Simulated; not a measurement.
# La2Cu8Mg2, a composed functional: a self-consistent calculation at fixed positions

Program: an electronic-structure code (development build), plane waves with its own PAW datasets. The cell is a known structure type with other elements put in, at an estimated volume. It was generated, and needn't be a real material.

## Input

Lengths are in Å, energies in eV and positions fractional. Keys for the starting density, mixing and convergence are left out.

```yaml
crystal:
  lattice:
    - [7.797971, 0.0, 0.0]
    - [0.0, 4.1334, 0.0]
    - [0.0, 0.0, 7.111433]
  atoms:
    - { symbol: La, position: [0.25, 0.0, 0.388] }
    - { symbol: La, position: [0.75, 0.0, 0.612] }
    - { symbol: Cu, position: [0.0, 0.0, 0.0] }
    - { symbol: Cu, position: [0.5, 0.0, 0.0] }
    - { symbol: Cu, position: [0.25, 0.5, 0.022] }
    - { symbol: Cu, position: [0.75, 0.5, 0.978] }
    - { symbol: Mg, position: [0.25, 0.0, 0.813] }
    - { symbol: Mg, position: [0.75, 0.0, 0.187] }
    - { symbol: Cu, position: [0.061, 0.5, 0.708] }
    - { symbol: Cu, position: [0.439, 0.5, 0.708] }
    - { symbol: Cu, position: [0.561, 0.5, 0.292] }
    - { symbol: Cu, position: [0.939, 0.5, 0.292] }
kpoints:
  mp_grid: { grid: [3, 4, 3], shift: [0.5, 0.0, 0.5] }
magnetization:
  spin_polarized: false
scf:
  occupations: { method: cold, width: 0.0552 }
  lower_state_search: "off"
hamiltonian:
  pseudopotentials: { kind: paw }
  xc: { exchange: r2scan, correlation: pbe }
basis:
  ecutwfc: 500
```

## Result

- Free energy: -69422.7396 eV per cell, -5785.2283 eV per atom (its zero depends on the PAW datasets)
- Energy extrapolated to zero smearing: -69422.7384 eV per cell
- Valence electrons: 194
- k-points at the start of the run: 12
- Spin: not polarised

Electrons near each atom are the smooth valence density's integral over a sphere (radii in Å: La 1.40, Cu 1.40, Mg 1.40). The spheres may overlap, only waves up to 11 Å⁻¹ are summed, and the values aren't ionic charges.

| Atom | Electrons |
|---|---|
| La 1 | 8.09 |
| La 2 | 8.09 |
| Cu 3 | 18.33 |
| Cu 4 | 18.33 |
| Cu 5 | 18.37 |
| Cu 6 | 18.37 |
| Mg 7 | 9.41 |
| Mg 8 | 9.41 |
| Cu 9 | 18.34 |
| Cu 10 | 18.34 |
| Cu 11 | 18.34 |
| Cu 12 | 18.34 |

Long-wave Fourier components of the smooth valence density, as its integral over the cell times exp(-iG·r), in electrons:

| h k l | d, Å | Re | Im |
|---|---|---|---|
| 0 0 1 | 7.111 | 46.6 | 0.00 |
| 1 0 1 | 5.255 | 26.5 | 0.00 |
| 1 0 -1 | 5.255 | -26.5 | 0.00 |
| 0 1 0 | 4.133 | -37.3 | 0.00 |
| 2 0 0 | 3.899 | 19.3 | 0.00 |
| 0 1 1 | 3.574 | 14.9 | 0.00 |
| 0 1 -1 | 3.574 | 14.9 | 0.00 |
| 0 0 2 | 3.556 | -1.72 | 0.00 |
| 2 0 1 | 3.419 | -9.85 | 0.00 |
| 2 0 -1 | 3.419 | -9.85 | 0.00 |
| 1 1 1 | 3.249 | -9.89 | 0.00 |
| 1 1 -1 | 3.249 | 9.89 | 0.00 |
| 1 -1 1 | 3.249 | -9.89 | 0.00 |
| 1 -1 -1 | 3.249 | 9.89 | 0.00 |

This state isn't known to be the ground state.
